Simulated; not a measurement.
# Pt4P8, PBE: a self-consistent calculation at fixed positions

Program: an electronic-structure code (development build), plane waves with its own PAW datasets. The cell is strained, with displaced atoms. It was generated, and needn't be a real material.

## Input

Lengths are in Å, energies in eV and positions fractional. Keys for the starting density, mixing and convergence are left out.

```yaml
crystal:
  lattice:
    - [5.745102, 0.001705, 0.005772]
    - [0.001705, 5.831548, 0.042679]
    - [0.005772, 0.042679, 5.646198]
  atoms:
    - { symbol: Pt, position: [0.983062, 0.99304, 0.956051] }
    - { symbol: Pt, position: [0.479931, 0.021862, 0.55915] }
    - { symbol: Pt, position: [0.49612, 0.51864, 0.962866] }
    - { symbol: Pt, position: [0.036673, 0.532136, 0.460543] }
    - { symbol: P, position: [0.381954, 0.351019, 0.423217] }
    - { symbol: P, position: [0.109852, 0.630538, 0.859458] }
    - { symbol: P, position: [0.900007, 0.105508, 0.645323] }
    - { symbol: P, position: [0.615994, 0.896699, 0.109634] }
    - { symbol: P, position: [0.621976, 0.632984, 0.629717] }
    - { symbol: P, position: [0.909337, 0.373622, 0.128609] }
    - { symbol: P, position: [0.103813, 0.90983, 0.415882] }
    - { symbol: P, position: [0.373038, 0.097948, 0.88314] }
kpoints:
  mp_grid: { grid: [3, 3, 3], shift: [0.5, 0.0, 0.0] }
magnetization:
  spin_polarized: false
scf:
  occupations: { method: fermi_dirac }
  lower_state_search: "off"
hamiltonian:
  pseudopotentials: { kind: paw }
  xc: pbe
basis:
  ecutwfc: 420
```

## Result

- Free energy: -56137.9357 eV per cell, -4678.1613 eV per atom (its zero depends on the PAW datasets)
- Energy extrapolated to zero smearing: -56137.9083 eV per cell
- Valence electrons: 112
- k-points at the start of the run: 14
- Spin: not polarised

Electrons near each atom are the smooth valence density's integral over a sphere (radii in Å: Pt 1.40, P 1.39). The spheres may overlap, only waves up to 11 Å⁻¹ are summed, and the values aren't ionic charges.

| Atom | Electrons |
|---|---|
| Pt 1 | 17.83 |
| Pt 2 | 17.80 |
| Pt 3 | 17.29 |
| Pt 4 | 17.51 |
| P 5 | 5.11 |
| P 6 | 4.91 |
| P 7 | 5.90 |
| P 8 | 4.76 |
| P 9 | 5.03 |
| P 10 | 4.76 |
| P 11 | 5.08 |
| P 12 | 5.68 |

Long-wave Fourier components of the smooth valence density, as its integral over the cell times exp(-iG·r), in electrons:

| h k l | d, Å | Re | Im |
|---|---|---|---|
| 0 1 0 | 5.831 | 2.41 | 3.13 |
| 1 0 0 | 5.745 | 0.72 | -4.76 |
| 0 0 1 | 5.646 | -0.23 | 11.9 |
| 1 1 0 | 4.094 | -0.03 | 6.01 |
| 1 -1 0 | 4.091 | 1.14 | -0.42 |
| 0 1 1 | 4.087 | 0.03 | 10.3 |
| 1 0 1 | 4.031 | -0.64 | -1.08 |
| 0 1 -1 | 4.026 | 0.96 | -7.14 |
| 1 0 -1 | 4.023 | -0.77 | 13.6 |
| 1 1 1 | 3.333 | 38.2 | 0.33 |
| 1 -1 -1 | 3.327 | 36.1 | 0.56 |
| 1 -1 1 | 3.299 | 37.8 | 11.0 |
| 1 1 -1 | 3.296 | 36.5 | -9.80 |
| 0 2 0 | 2.916 | 41.9 | -8.73 |

This state isn't known to be the ground state.
